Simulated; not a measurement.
# PbOSr3, a composed functional: a self-consistent calculation at fixed positions

Program: an electronic-structure code (development build), plane waves with its own PAW datasets. The cell is disordered. It was generated, and needn't be a real material.

## Input

Lengths are in Å, energies in eV and positions fractional. Keys for the starting density, mixing and convergence are left out.

```yaml
crystal:
  lattice:
    - [5.653605, 0.248382, -0.589997]
    - [0.29588, 4.918286, -0.187043]
    - [-0.352649, 0.477218, 5.202593]
  atoms:
    - { symbol: Pb, position: [0.769803, 0.700414, 0.454838] }
    - { symbol: O, position: [0.212842, 0.143387, 0.992661] }
    - { symbol: Sr, position: [0.317621, 0.626631, 0.055562] }
    - { symbol: Sr, position: [0.750171, 0.048266, 0.932613] }
    - { symbol: Sr, position: [0.128238, 0.169449, 0.481898] }
kpoints:
  mp_grid: { grid: [3, 4, 4], shift: [0.5, 0.0, 0.0] }
magnetization:
  spin_polarized: false
scf:
  occupations: { method: fermi_dirac, width: 0.0412 }
  lower_state_search: "off"
hamiltonian:
  pseudopotentials: { kind: paw }
  xc: { exchange: { rpw86: 0.46, b88: 0.54 }, correlation: pbe }
basis:
  ecutwfc: 420
```

## Result

- Free energy: -23248.3853 eV per cell, -4649.6771 eV per atom (its zero depends on the PAW datasets)
- Energy extrapolated to zero smearing: -23248.3852 eV per cell
- Valence electrons: 50
- k-points at the start of the run: 26
- Spin: not polarised

Electrons near each atom are the smooth valence density's integral over a sphere (radii in Å: Pb 1.40, O 0.95, Sr 1.40). The spheres may overlap, only waves up to 11 Å⁻¹ are summed, and the values aren't ionic charges.

| Atom | Electrons |
|---|---|
| Pb 1 | 12.26 |
| O 2 | 5.57 |
| Sr 3 | 8.09 |
| Sr 4 | 8.10 |
| Sr 5 | 8.10 |

Long-wave Fourier components of the smooth valence density, as the integral over the cell of the density times exp(-iG·r), in electrons:

| h k l | d, Å | Re | Im |
|---|---|---|---|
| 1 0 0 | 5.572 | 4.95 | 1.28 |
| 0 0 1 | 5.152 | 0.99 | -3.24 |
| 0 1 0 | 4.891 | 5.27 | 2.89 |
| 1 0 -1 | 4.157 | -4.67 | -10.1 |
| 1 1 0 | 3.910 | -7.00 | -3.89 |
| 0 1 1 | 3.675 | 8.37 | -0.95 |
| 1 0 1 | 3.494 | -7.37 | -8.79 |
| 1 -1 0 | 3.479 | 14.0 | 5.79 |
| 0 1 -1 | 3.432 | 0.24 | -8.85 |
| 1 1 -1 | 3.219 | 14.0 | 7.04 |
| 1 -1 -1 | 3.118 | -9.03 | 10.7 |
| 1 1 1 | 3.019 | 8.89 | 8.85 |
| 2 0 0 | 2.786 | -17.8 | -1.40 |
| 1 -1 1 | 2.695 | -9.09 | 4.97 |

This state isn't known to be the ground state.
